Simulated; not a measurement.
# Hg2SbS4, HSE06: a self-consistent calculation at fixed positions

Program: an electronic-structure code (development build), plane waves with its own PAW datasets. The cell is a known structure type with other elements put in, at an estimated volume. It was generated, and needn't be a real material.

## Input

Lengths are in Å, energies in eV and positions fractional. Keys for the starting density, mixing and convergence are left out.

```yaml
crystal:
  lattice:
    - [0.0, 5.546692, 0.0]
    - [5.546692, 0.0, 0.0]
    - [2.773346, 2.773346, -5.498195]
  atoms:
    - { symbol: Hg, position: [0.25, 0.75, 0.5] }
    - { symbol: Sb, position: [0.75, 0.25, 0.5] }
    - { symbol: S, position: [0.8816, 0.3103, 0.7628] }
    - { symbol: S, position: [0.6897, 0.6444, 0.2372] }
    - { symbol: S, position: [0.3556, 0.9269, 0.7628] }
    - { symbol: S, position: [0.0731, 0.1184, 0.2372] }
    - { symbol: Hg, position: [0.5, 0.5, 0.0] }
kpoints:
  mp_grid: { grid: [2, 2, 2], shift: [0, 0, 0] }
magnetization:
  spin_polarized: false
scf:
  occupations: { method: fermi_dirac }
hamiltonian:
  pseudopotentials: { kind: paw }
  xc: hse06
basis:
  ecutwfc: 420
```

## Result

The hybrid ran on the mesh above. Its free energy and density were then corrected to a 4×4×4 mesh, by adding the change that a PBE run showed between the two meshes.

- Free energy: -37731.7848 eV per cell, -5390.2550 eV per atom (its zero depends on the PAW datasets)
- Valence electrons: 79
- k-points at the start of the run: 4
- Spin: not polarised

Electrons near each atom are the smooth valence density's integral over a sphere (radii in Å: Hg 1.40, Sb 1.40, S 1.32). The spheres may overlap, only waves up to 11 Å⁻¹ are summed, and the values aren't ionic charges.

| Atom | Electrons |
|---|---|
| Hg 1 | 18.57 |
| Sb 2 | 13.44 |
| S 3 | 5.37 |
| S 4 | 5.37 |
| S 5 | 5.37 |
| S 6 | 5.37 |
| Hg 7 | 18.57 |

Long-wave Fourier components of the smooth valence density, as its integral over the cell times exp(-iG·r), in electrons:

| h k l | d, Å | Re | Im |
|---|---|---|---|
| 0 0 1 | 5.498 | -10.8 | 0.00 |
| 0 1 0 | 4.952 | -13.6 | 3.05 |
| 0 1 1 | 4.952 | -13.6 | -3.05 |
| 1 0 0 | 4.952 | -13.6 | -3.05 |
| 1 0 1 | 4.952 | -13.6 | 3.05 |
| 1 1 1 | 3.922 | -10.0 | 0.00 |
| 1 -1 0 | 3.922 | -10.0 | 0.00 |
| 1 1 0 | 3.193 | 35.5 | -10.8 |
| 1 1 2 | 3.193 | 35.5 | 10.8 |
| 1 -1 1 | 3.193 | 35.5 | -10.8 |
| 1 -1 -1 | 3.193 | 35.5 | 10.8 |
| 0 1 2 | 3.058 | -14.1 | 5.05 |
| 0 1 -1 | 3.058 | -14.1 | -5.05 |
| 1 0 2 | 3.058 | -14.1 | -5.05 |

This state isn't known to be the ground state.
